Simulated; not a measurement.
# O8PrCu4Ba2, a composed functional: a self-consistent calculation at fixed positions

Program: an electronic-structure code (development build), plane waves with its own PAW datasets. The cell matches entry 1522263 of the Crystallography Open Database, at 0.986 times its volume per atom.

## Input

Lengths are in Å, energies in eV and positions fractional. Keys for the starting density, mixing and convergence are left out.

```yaml
crystal:
  lattice:
    - [-3.86572491, 0.0, 0.0]
    - [0.0, -1.94230853, 13.58333932]
    - [0.0, 1.94230853, 13.58333932]
  atoms:
    - { symbol: O, position: [0.5, 0.0552, 0.0552] }
    - { symbol: O, position: [0.5, 0.9448, 0.9448] }
    - { symbol: Pr, position: [0.5, 0.5, 0.5] }
    - { symbol: Cu, position: [0.0, 0.21338, 0.21338] }
    - { symbol: Cu, position: [0.0, 0.78662, 0.78662] }
    - { symbol: Cu, position: [0.0, 0.06426, 0.06426] }
    - { symbol: Cu, position: [0.0, 0.93574, 0.93574] }
    - { symbol: O, position: [0.0, 0.7179, 0.7179] }
    - { symbol: O, position: [0.0, 0.2821, 0.2821] }
    - { symbol: O, position: [0.0, 0.5549, 0.5549] }
    - { symbol: O, position: [0.0, 0.4451, 0.4451] }
    - { symbol: O, position: [0.0, 0.1461, 0.1461] }
    - { symbol: O, position: [0.0, 0.8539, 0.8539] }
    - { symbol: Ba, position: [0.5, 0.63625, 0.63625] }
    - { symbol: Ba, position: [0.5, 0.36375, 0.36375] }
kpoints:
  mp_grid: { grid: [5, 5, 5], shift: [0.0, 0.5, 0.5] }
magnetization:
  spin_polarized: false
scf:
  occupations: { method: fermi_dirac }
  lower_state_search: "off"
hamiltonian:
  pseudopotentials: { kind: paw }
  xc:
    exchange: { pbe: { weight: 1.0, kappa: 1.245, mu: 0.2048 } }
    correlation: lyp
basis:
  ecutwfc: 420
```

## Result

- Free energy: -49832.3721 eV per cell, -3322.1581 eV per atom (its zero depends on the PAW datasets)
- Energy extrapolated to zero smearing: -49832.1371 eV per cell
- Valence electrons: 157
- k-points at the start of the run: 27
- Spin: not polarised

Electrons near each atom are the smooth valence density's integral over a sphere (radii in Å: O 0.95, Pr 1.40, Cu 1.40, Ba 1.40). The spheres may overlap, only waves up to 11 Å⁻¹ are summed, and the values aren't ionic charges.

| Atom | Electrons |
|---|---|
| O 1 | 5.70 |
| O 2 | 5.70 |
| Pr 3 | 10.41 |
| Cu 4 | 19.41 |
| Cu 5 | 19.41 |
| Cu 6 | 19.16 |
| Cu 7 | 19.16 |
| O 8 | 5.67 |
| O 9 | 5.67 |
| O 10 | 5.70 |
| O 11 | 5.70 |
| O 12 | 5.68 |
| O 13 | 5.68 |
| Ba 14 | 7.38 |
| Ba 15 | 7.38 |

Long-wave Fourier components of the smooth valence density, as its integral over the cell times exp(-iG·r), in electrons:

| h k l | d, Å | Re | Im |
|---|---|---|---|
| 0 1 1 | 13.583 | 6.29 | 0.00 |
| 0 2 2 | 6.792 | 17.8 | 0.00 |
| 0 3 3 | 4.528 | -24.1 | 0.00 |
| 1 0 0 | 3.866 | 66.4 | 0.00 |
| 0 0 1 | 3.845 | 26.5 | 0.00 |
| 0 1 0 | 3.845 | 26.5 | 0.00 |
| 1 1 1 | 3.718 | -24.1 | 0.00 |
| 1 -1 -1 | 3.718 | -24.1 | 0.00 |
| 0 1 2 | 3.570 | -11.7 | 0.00 |
| 0 2 1 | 3.570 | -11.7 | 0.00 |
| 0 4 4 | 3.396 | -38.2 | 0.00 |
| 1 2 2 | 3.360 | 16.8 | 0.00 |
| 1 -2 -2 | 3.360 | 16.8 | 0.00 |
| 0 3 2 | 3.160 | 2.18 | 0.00 |

This state isn't known to be the ground state.
